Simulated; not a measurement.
# Cd7Zn, a composed functional: a self-consistent calculation at fixed positions

Program: an electronic-structure code (development build), plane waves with its own PAW datasets. The cell is a crystal's, with a point defect. It was generated, and needn't be a real material.

## Input

Lengths are in Å, energies in eV and positions fractional. Keys for the starting density, mixing and convergence are left out.

```yaml
crystal:
  lattice:
    - [2.893202, 5.017463, 0.019962]
    - [-2.881236, 5.010555, -0.030371]
    - [1.494063, 2.503065, 5.549364]
  atoms:
    - { symbol: Cd, position: [0.069137, 0.164869, 0.210357] }
    - { symbol: Cd, position: [0.058381, 0.657897, 0.239814] }
    - { symbol: Cd, position: [0.521853, 0.151834, 0.281082] }
    - { symbol: Zn, position: [0.552491, 0.669726, 0.270412] }
    - { symbol: Cd, position: [0.442317, 0.342475, 0.771038] }
    - { symbol: Cd, position: [0.41932, 0.850569, 0.738642] }
    - { symbol: Cd, position: [0.940288, 0.372245, 0.736331] }
    - { symbol: Cd, position: [0.960011, 0.842871, 0.744929] }
kpoints:
  mp_grid: { grid: [4, 4, 3], shift: [0.0, 0.0, 0.5] }
magnetization:
  spin_polarized: false
scf:
  occupations: { method: fermi_dirac }
  lower_state_search: "off"
hamiltonian:
  pseudopotentials: { kind: paw }
  xc:
    exchange: { pbe: { weight: 1.0, kappa: 0.972, mu: 0.1291 } }
    correlation: lyp
basis:
  ecutwfc: 420
```

## Result

- Free energy: -60520.6380 eV per cell, -7565.0798 eV per atom (its zero depends on the PAW datasets)
- Energy extrapolated to zero smearing: -60520.6020 eV per cell
- Valence electrons: 152
- k-points at the start of the run: 26
- Spin: not polarised

Electrons near each atom are the smooth valence density's integral over a sphere (radii in Å: Cd 1.40, Zn 1.40). The spheres may overlap, only waves up to 11 Å⁻¹ are summed, and the values aren't ionic charges.

| Atom | Electrons |
|---|---|
| Cd 1 | 18.81 |
| Cd 2 | 18.82 |
| Cd 3 | 18.82 |
| Zn 4 | 11.13 |
| Cd 5 | 18.85 |
| Cd 6 | 18.87 |
| Cd 7 | 18.83 |
| Cd 8 | 18.85 |

Long-wave Fourier components of the smooth valence density, as its integral over the cell times exp(-iG·r), in electrons:

| h k l | d, Å | Re | Im |
|---|---|---|---|
| 0 0 1 | 5.539 | -0.32 | 7.62 |
| 0 1 0 | 4.998 | 2.48 | -3.76 |
| 1 0 1 | 4.588 | 2.71 | -6.65 |
| 1 1 0 | 4.572 | -7.11 | 4.56 |
| 1 1 1 | 4.564 | 7.14 | 7.71 |
| 1 0 0 | 4.540 | 6.01 | -11.1 |
| 0 1 -1 | 3.741 | 4.62 | 1.77 |
| 0 1 1 | 3.682 | -6.27 | -7.86 |
| 1 0 2 | 2.992 | -8.03 | -10.8 |
| 1 1 -1 | 2.976 | -1.59 | -6.97 |
| 1 1 2 | 2.970 | -8.26 | -4.83 |
| 1 0 -1 | 2.953 | 7.82 | -1.05 |
| 2 1 1 | 2.896 | -3.74 | -8.38 |
| 1 -1 1 | 2.805 | 6.97 | 0.20 |

This state isn't known to be the ground state.
